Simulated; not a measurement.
# CH4, r2SCAN: a self-consistent calculation at fixed positions

Program: an electronic-structure code (development build), plane waves with its own PAW datasets. The system is an isolated atom, molecule or cluster in a periodic box.

## Input

Lengths are in Å, energies in eV and positions fractional. Keys for the starting density, mixing and convergence are left out.

```yaml
crystal:
  lattice:
    - [9.4186, 0.0, 0.0]
    - [0.0, 9.486768, 0.0]
    - [0.0, 0.0, 9.753185]
  atoms:
    - { symbol: C, position: [0.524045732, 0.514237439, 0.496288509] }
    - { symbol: H, position: [0.56477329, 0.5808709, 0.407680212] }
    - { symbol: H, position: [0.577837409, 0.543920754, 0.592319788] }
    - { symbol: H, position: [0.53183441, 0.4191291, 0.470189721] }
    - { symbol: H, position: [0.422162591, 0.533979716, 0.512748358] }
kpoints:
  mp_grid: { grid: [1, 1, 1], shift: [0.0, 0.0, 0.0] }
magnetization:
  spin_polarized: false
scf:
  occupations: { method: fixed }
  lower_state_search: "off"
hamiltonian:
  pseudopotentials: { kind: paw }
  xc: r2scan
basis:
  ecutwfc: 500
```

## Result

- Free energy: -315.9343 eV per cell, -63.1869 eV per atom (its zero depends on the PAW datasets)
- Valence electrons: 8
- k-points at the start of the run: 1
- Spin: not polarised

Electrons near each atom are the smooth valence density's integral over a sphere (radii in Å: C 1.06, H 0.66). The spheres may overlap, only waves up to 11 Å⁻¹ are summed, and the values aren't ionic charges.

| Atom | Electrons |
|---|---|
| C 1 | 4.83 |
| H 2 | 0.82 |
| H 3 | 0.86 |
| H 4 | 1.09 |
| H 5 | 1.01 |

Long-wave Fourier components of the smooth valence density, as its integral over the cell times exp(-iG·r), in electrons:

| h k l | d, Å | Re | Im |
|---|---|---|---|
| 0 0 1 | 9.753 | -7.33 | -0.19 |
| 0 1 0 | 9.487 | -7.32 | 0.81 |
| 1 0 0 | 9.419 | -7.26 | 1.15 |
| 0 1 1 | 6.800 | 6.75 | -0.55 |
| 0 1 -1 | 6.800 | 6.70 | -0.80 |
| 1 0 1 | 6.775 | 6.71 | -0.78 |
| 1 0 -1 | 6.775 | 6.63 | -1.18 |
| 1 1 0 | 6.684 | 6.50 | -1.71 |
| 1 -1 0 | 6.684 | 6.81 | -0.33 |
| 1 1 1 | 5.513 | -6.06 | 1.33 |
| 1 1 -1 | 5.513 | -5.97 | 1.56 |
| 1 -1 1 | 5.513 | -6.23 | 0.13 |
| 1 -1 -1 | 5.513 | -6.24 | 0.46 |
| 0 0 2 | 4.877 | 5.66 | 0.33 |

This state isn't known to be the ground state.
